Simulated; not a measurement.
# ZnI2, a composed functional: a self-consistent calculation at fixed positions

Program: an electronic-structure code (development build), plane waves with its own PAW datasets. The cell is strained, with displaced atoms. It was generated, and needn't be a real material.

## Input

Lengths are in Å, energies in eV and positions fractional. Keys for the starting density, mixing and convergence are left out.

```yaml
crystal:
  lattice:
    - [4.40301, -0.030241, 0.053133]
    - [-2.227694, 3.698343, 0.048549]
    - [-2.120637, 1.389123, 7.376173]
  atoms:
    - { symbol: Zn, position: [0.998536, 0.005205, 0.994715] }
    - { symbol: I, position: [0.287727, 0.757784, 0.75718] }
    - { symbol: I, position: [0.755335, 0.248067, 0.254102] }
kpoints:
  mp_grid: { grid: [5, 5, 3], shift: [0.0, 0.5, 0.5] }
magnetization:
  spin_polarized: false
scf:
  occupations: { method: fermi_dirac, width: 0.0501 }
  lower_state_search: "off"
hamiltonian:
  pseudopotentials: { kind: paw }
  xc: { exchange: r2scan, correlation: pbesol }
basis:
  ecutwfc: 500
```

## Result

- Free energy: -18407.4284 eV per cell, -6135.8095 eV per atom (its zero depends on the PAW datasets)
- Energy extrapolated to zero smearing: -18407.4284 eV per cell
- Valence electrons: 46
- k-points at the start of the run: 38
- Spin: not polarised

Electrons near each atom are the smooth valence density's integral over a sphere (radii in Å: Zn 1.40, I 1.40). The spheres may overlap, only waves up to 11 Å⁻¹ are summed, and the values aren't ionic charges.

| Atom | Electrons |
|---|---|
| Zn 1 | 10.63 |
| I 2 | 15.03 |
| I 3 | 15.04 |

Long-wave Fourier components of the smooth valence density, as the integral over the cell of the density times exp(-iG·r), in electrons:

| h k l | d, Å | Re | Im |
|---|---|---|---|
| 0 0 1 | 7.372 | 11.3 | 0.31 |
| 1 -1 -1 | 3.747 | 10.7 | -0.05 |
| 1 0 0 | 3.726 | 6.80 | 0.41 |
| 0 0 2 | 3.686 | -14.4 | 2.29 |
| 0 1 0 | 3.607 | 9.74 | -0.31 |
| 1 -1 0 | 3.596 | -13.9 | 3.10 |
| 0 1 1 | 3.535 | -13.9 | 1.24 |
| 1 0 -1 | 3.510 | -13.7 | 2.07 |
| 1 0 1 | 3.167 | 29.2 | -3.18 |
| 1 -1 -2 | 3.132 | 29.4 | -1.17 |
| 0 1 -1 | 3.008 | 28.5 | -0.21 |
| 0 1 2 | 2.887 | 7.14 | 0.37 |
| 1 -1 1 | 2.884 | 6.48 | 0.88 |
| 1 0 -2 | 2.805 | 9.51 | -0.55 |

This state isn't known to be the ground state.
